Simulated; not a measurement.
# ErCr3B, PBE: a self-consistent calculation at fixed positions

Program: an electronic-structure code (development build), plane waves with its own PAW datasets. The cell is a known structure type with other elements put in, at an estimated volume. It was generated, and needn't be a real material.

## Input

Lengths are in Å, energies in eV and positions fractional. Keys for the starting density, mixing and convergence are left out.

```yaml
crystal:
  lattice:
    - [4.02041998, 0.0, 0.0]
    - [0.0, 4.02041998, 0.0]
    - [0.0, 0.0, 4.02041998]
  atoms:
    - { symbol: Er, position: [0.0, 0.0, 0.0], spin: 3.0 }
    - { symbol: Cr, position: [0.0, 0.5, 0.5], spin: 3.0 }
    - { symbol: Cr, position: [0.5, 0.0, 0.5], spin: 3.0 }
    - { symbol: Cr, position: [0.5, 0.5, 0.0], spin: 3.0 }
    - { symbol: B, position: [0.5, 0.5, 0.5], spin: 0.0 }
kpoints:
  mp_grid: { grid: [5, 5, 5], shift: [0.5, 0.5, 0.5] }
magnetization:
  spin_polarized: true
scf:
  occupations: { method: gaussian, width: 0.2276 }
hamiltonian:
  pseudopotentials: { kind: paw }
  xc: pbe
basis:
  ecutwfc: 420
```

## Result

- Free energy: -22374.3818 eV per cell, -4474.8764 eV per atom (its zero depends on the PAW datasets)
- Energy extrapolated to zero smearing: -22374.2848 eV per cell
- Valence electrons: 67
- k-points at the start of the run: 63 (the crystal's symmetry wasn't imposed)
- Spin: collinear
- Total spin moment of the cell: about 4.1 μB

Electrons near each atom are the smooth valence density's integral over a sphere (radii in Å: Er 1.40, Cr 1.40, B 1.15). The spheres may overlap, only waves up to 11 Å⁻¹ are summed, and the values aren't ionic charges. The spin moments are the program's own, from other spheres that don't overlap.

| Atom | Electrons | Spin moment, μB |
|---|---|---|
| Er 1 | 20.27 | 2.75 |
| Cr 2 | 13.80 | -1.43 |
| Cr 3 | 13.82 | 1.24 |
| Cr 4 | 13.82 | 1.24 |
| B 5 | 3.58 | -0.01 |

Long-wave Fourier components of the smooth valence density, as its integral over the cell times exp(-iG·r), in electrons:

| h k l | d, Å | Re | Im |
|---|---|---|---|
| 0 0 1 | 4.020 | 3.94 | 0.00 |
| 0 1 0 | 4.020 | 3.94 | 0.00 |
| 1 0 0 | 4.020 | 3.91 | 0.00 |
| 0 1 1 | 2.843 | 6.26 | 0.00 |
| 0 1 -1 | 2.843 | 6.26 | 0.00 |
| 1 0 1 | 2.843 | 6.26 | 0.00 |
| 1 0 -1 | 2.843 | 6.26 | 0.00 |
| 1 1 0 | 2.843 | 6.26 | 0.00 |
| 1 -1 0 | 2.843 | 6.26 | 0.00 |
| 1 1 1 | 2.321 | 33.8 | 0.00 |
| 1 1 -1 | 2.321 | 33.8 | 0.00 |
| 1 -1 1 | 2.321 | 33.8 | 0.00 |
| 1 -1 -1 | 2.321 | 33.8 | 0.00 |
| 0 0 2 | 2.010 | 30.5 | 0.00 |

This state isn't known to be the ground state. An open f shell has many self-consistent states, and a run often ends in a higher one.
